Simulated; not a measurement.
# Bi2Y2Zn2Se6, PBE: a self-consistent calculation at fixed positions

Program: an electronic-structure code (development build), plane waves with its own PAW datasets. The cell is a known structure type with other elements put in, then strained and with its atoms displaced. It was generated, and needn't be a real material.

## Input

Lengths are in Å, energies in eV and positions fractional. Keys for the starting density, mixing and convergence are left out.

```yaml
crystal:
  lattice:
    - [3.995654, 0.008914, -0.000277]
    - [1.981193, -7.435534, 0.0138]
    - [0.000722, 0.019497, -10.410356]
  atoms:
    - { symbol: Bi, position: [0.753512, 0.513328, 0.753172] }
    - { symbol: Bi, position: [0.268713, 0.479342, 0.247036] }
    - { symbol: "Y", position: [0.987072, 0.000114, 0.998375] }
    - { symbol: "Y", position: [0.004553, 0.008885, 0.500317] }
    - { symbol: Zn, position: [0.443883, 0.083565, 0.751346] }
    - { symbol: Zn, position: [0.542757, 0.918871, 0.246442] }
    - { symbol: Se, position: [0.390124, 0.244666, 0.960776] }
    - { symbol: Se, position: [0.617433, 0.766047, 0.457458] }
    - { symbol: Se, position: [0.618085, 0.754722, 0.045616] }
    - { symbol: Se, position: [0.398346, 0.232525, 0.546686] }
    - { symbol: Se, position: [0.070362, 0.886079, 0.749171] }
    - { symbol: Se, position: [0.936336, 0.117331, 0.24907] }
kpoints:
  mp_grid: { grid: [5, 3, 2], shift: [0.5, 0.5, 0.5] }
magnetization:
  spin_polarized: false
scf:
  occupations: { method: gaussian, width: 0.0147 }
  lower_state_search: "off"
hamiltonian:
  pseudopotentials: { kind: paw }
  xc: pbe
total_charge: 1
basis:
  ecutwfc: 420
```

## Result

- Free energy: -71960.1192 eV per cell, -5996.6766 eV per atom (its zero depends on the PAW datasets)
- Energy extrapolated to zero smearing: -71960.1186 eV per cell
- Valence electrons: 171
- k-points at the start of the run: 15
- Spin: not polarised

Electrons near each atom are the smooth valence density's integral over a sphere (radii in Å: Bi 1.40, Y 1.40, Zn 1.40, Se 1.40). The spheres may overlap, only waves up to 11 Å⁻¹ are summed, and the values aren't ionic charges.

| Atom | Electrons |
|---|---|
| Bi 1 | 12.48 |
| Bi 2 | 12.47 |
| Y 3 | 8.99 |
| Y 4 | 9.06 |
| Zn 5 | 11.41 |
| Zn 6 | 11.39 |
| Se 7 | 15.05 |
| Se 8 | 15.04 |
| Se 9 | 15.04 |
| Se 10 | 15.12 |
| Se 11 | 15.15 |
| Se 12 | 15.15 |

Long-wave Fourier components of the smooth valence density, as its integral over the cell times exp(-iG·r), in electrons:

| h k l | d, Å | Re | Im |
|---|---|---|---|
| 0 0 1 | 10.410 | 1.00 | -0.08 |
| 0 1 0 | 7.440 | 38.3 | -1.49 |
| 0 1 -1 | 6.064 | -6.62 | -0.09 |
| 0 1 1 | 6.042 | 2.21 | 0.40 |
| 0 0 2 | 5.205 | -7.83 | -2.00 |
| 0 1 -2 | 4.272 | 2.18 | 0.75 |
| 0 1 2 | 4.258 | 1.37 | -0.24 |
| 1 0 0 | 3.863 | -20.9 | 0.64 |
| 1 1 0 | 3.855 | -17.2 | -0.16 |
| 0 2 0 | 3.720 | -4.64 | -0.41 |
| 1 0 1 | 3.623 | 5.73 | 1.42 |
| 1 0 -1 | 3.621 | -5.65 | -0.96 |
| 1 1 -1 | 3.616 | 2.55 | 0.98 |
| 1 1 1 | 3.614 | -1.74 | 0.51 |

This state isn't known to be the ground state.
